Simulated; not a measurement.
# Ba2BiYGa6, PBE0: a self-consistent calculation at fixed positions

Program: an electronic-structure code (development build), plane waves with its own PAW datasets. The cell is a known structure type with other elements put in, at an estimated volume. It was generated, and needn't be a real material.

## Input

Lengths are in Å, energies in eV and positions fractional. Keys for the starting density, mixing and convergence are left out.

```yaml
crystal:
  lattice:
    - [0.0, 4.735313, 4.735313]
    - [4.735313, 0.0, 4.735313]
    - [4.735313, 4.735313, 0.0]
  atoms:
    - { symbol: Ba, position: [0.25, 0.25, 0.25] }
    - { symbol: Ba, position: [0.75, 0.75, 0.75] }
    - { symbol: Bi, position: [0.0, 0.0, 0.0] }
    - { symbol: "Y", position: [0.5, 0.5, 0.5] }
    - { symbol: Ga, position: [0.754, 0.246, 0.246] }
    - { symbol: Ga, position: [0.246, 0.754, 0.246] }
    - { symbol: Ga, position: [0.246, 0.754, 0.754] }
    - { symbol: Ga, position: [0.754, 0.246, 0.754] }
    - { symbol: Ga, position: [0.246, 0.246, 0.754] }
    - { symbol: Ga, position: [0.754, 0.754, 0.246] }
kpoints:
  mp_grid: { grid: [2, 2, 2], shift: [0, 0, 0] }
magnetization:
  spin_polarized: false
scf:
  occupations: { method: fermi_dirac }
hamiltonian:
  pseudopotentials: { kind: paw }
  xc: pbe0
basis:
  ecutwfc: 420
```

## Result

The hybrid ran on the mesh above. Its free energy and density were then corrected to a 4×4×4 mesh, by adding the change that a PBE run showed between the two meshes.

- Free energy: -50846.8006 eV per cell, -5084.6801 eV per atom (its zero depends on the PAW datasets)
- Valence electrons: 124
- k-points at the start of the run: 3
- Spin: not polarised

Electrons near each atom are the smooth valence density's integral over a sphere (radii in Å: Ba 1.40, Bi 1.40, Y 1.40, Ga 1.40). The spheres may overlap, only waves up to 11 Å⁻¹ are summed, and the values aren't ionic charges.

| Atom | Electrons |
|---|---|
| Ba 1 | 7.50 |
| Ba 2 | 7.50 |
| Bi 3 | 13.80 |
| Y 4 | 9.80 |
| Ga 5 | 12.37 |
| Ga 6 | 12.37 |
| Ga 7 | 12.37 |
| Ga 8 | 12.37 |
| Ga 9 | 12.37 |
| Ga 10 | 12.37 |

Long-wave Fourier components of the smooth valence density, as its integral over the cell times exp(-iG·r), in electrons:

| h k l | d, Å | Re | Im |
|---|---|---|---|
| 0 0 1 | 5.468 | 4.98 | 0.00 |
| 0 1 0 | 5.468 | 4.98 | 0.00 |
| 1 0 0 | 5.468 | 4.98 | 0.00 |
| 1 1 1 | 5.468 | 4.98 | 0.00 |
| 0 1 1 | 4.735 | 28.7 | 0.00 |
| 1 0 1 | 4.735 | 28.7 | 0.00 |
| 1 1 0 | 4.735 | 28.7 | 0.00 |
| 0 1 -1 | 3.348 | 3.77 | 0.00 |
| 1 0 -1 | 3.348 | 3.77 | 0.00 |
| 1 1 2 | 3.348 | 3.77 | 0.00 |
| 1 2 1 | 3.348 | 3.77 | 0.00 |
| 1 -1 0 | 3.348 | 3.77 | 0.00 |
| 2 1 1 | 3.348 | 3.77 | 0.00 |
| 0 1 2 | 2.856 | 2.15 | 0.00 |

This state isn't known to be the ground state.
